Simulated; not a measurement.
# Pr2Si4Os4, PBE: a self-consistent calculation at fixed positions

Program: an electronic-structure code (development build), plane waves with its own PAW datasets. The cell is strained, with displaced atoms. It was generated, and needn't be a real material.

## Input

Lengths are in Å, energies in eV and positions fractional. Keys for the starting density, mixing and convergence are left out.

```yaml
crystal:
  lattice:
    - [-2.115755, 6.239636, 5.007711]
    - [4.207152, 0.008053, -0.020423]
    - [2.131861, 2.097891, -5.023679]
  atoms:
    - { symbol: Pr, position: [0.99145, 0.997257, 0.993631] }
    - { symbol: Pr, position: [0.490102, 0.980286, 0.498345] }
    - { symbol: Si, position: [0.173567, 0.388102, 0.440461] }
    - { symbol: Si, position: [0.700257, 0.413377, 0.949633] }
    - { symbol: Si, position: [0.332897, 0.682413, 0.047613] }
    - { symbol: Si, position: [0.805677, 0.664398, 0.544332] }
    - { symbol: Os, position: [0.385809, 0.229387, 0.844629] }
    - { symbol: Os, position: [0.881809, 0.269147, 0.39261] }
    - { symbol: Os, position: [0.125507, 0.698149, 0.630327] }
    - { symbol: Os, position: [0.61094, 0.689667, 0.131864] }
kpoints:
  mp_grid: { grid: [3, 5, 4], shift: [0.5, 0.5, 0.5] }
magnetization:
  spin_polarized: true
scf:
  occupations: { method: fermi_dirac }
hamiltonian:
  pseudopotentials: { kind: paw }
  xc: pbe
basis:
  ecutwfc: 420
```

## Result

- Free energy: -61955.0138 eV per cell, -6195.5014 eV per atom (its zero depends on the PAW datasets)
- Energy extrapolated to zero smearing: -61954.8153 eV per cell
- Valence electrons: 106
- k-points at the start of the run: 30
- Spin: collinear
- Total spin moment of the cell: about 4.0 μB

Electrons near each atom are the smooth valence density's integral over a sphere (radii in Å: Pr 1.40, Si 1.40, Os 1.40). The spheres may overlap, only waves up to 11 Å⁻¹ are summed, and the values aren't ionic charges. The spin moments are the program's own, from other spheres that don't overlap.

| Atom | Electrons | Spin moment, μB |
|---|---|---|
| Pr 1 | 10.44 | 1.99 |
| Pr 2 | 10.47 | 1.92 |
| Si 3 | 4.29 | 0.00 |
| Si 4 | 4.02 | 0.00 |
| Si 5 | 4.37 | 0.00 |
| Si 6 | 4.01 | 0.00 |
| Os 7 | 15.15 | -0.07 |
| Os 8 | 15.19 | -0.05 |
| Os 9 | 15.14 | -0.06 |
| Os 10 | 15.27 | -0.05 |

Long-wave Fourier components of the smooth valence density, as the integral over the cell of the density times exp(-iG·r), in electrons:

| h k l | d, Å | Re | Im |
|---|---|---|---|
| 1 0 0 | 7.687 | -1.17 | -0.36 |
| 0 0 1 | 5.222 | -2.99 | 2.71 |
| 1 0 -1 | 5.009 | -33.7 | 1.01 |
| 1 -1 -1 | 3.892 | 14.0 | -1.35 |
| 0 1 0 | 3.865 | 2.60 | 1.01 |
| 1 0 1 | 3.854 | 9.68 | 1.44 |
| 2 0 0 | 3.844 | 14.5 | 1.98 |
| 0 1 1 | 3.704 | 3.62 | 4.42 |
| 1 -1 0 | 3.682 | -2.39 | -0.81 |
| 2 0 -1 | 3.607 | 3.67 | -0.79 |
| 2 -1 -1 | 3.280 | 5.65 | 2.22 |
| 1 1 0 | 3.263 | -0.46 | -3.57 |
| 1 1 1 | 2.967 | -19.3 | -5.55 |
| 2 -1 0 | 2.955 | -19.9 | 8.29 |

This state isn't known to be the ground state. An open f shell has many self-consistent states, and a run often ends in a higher one.
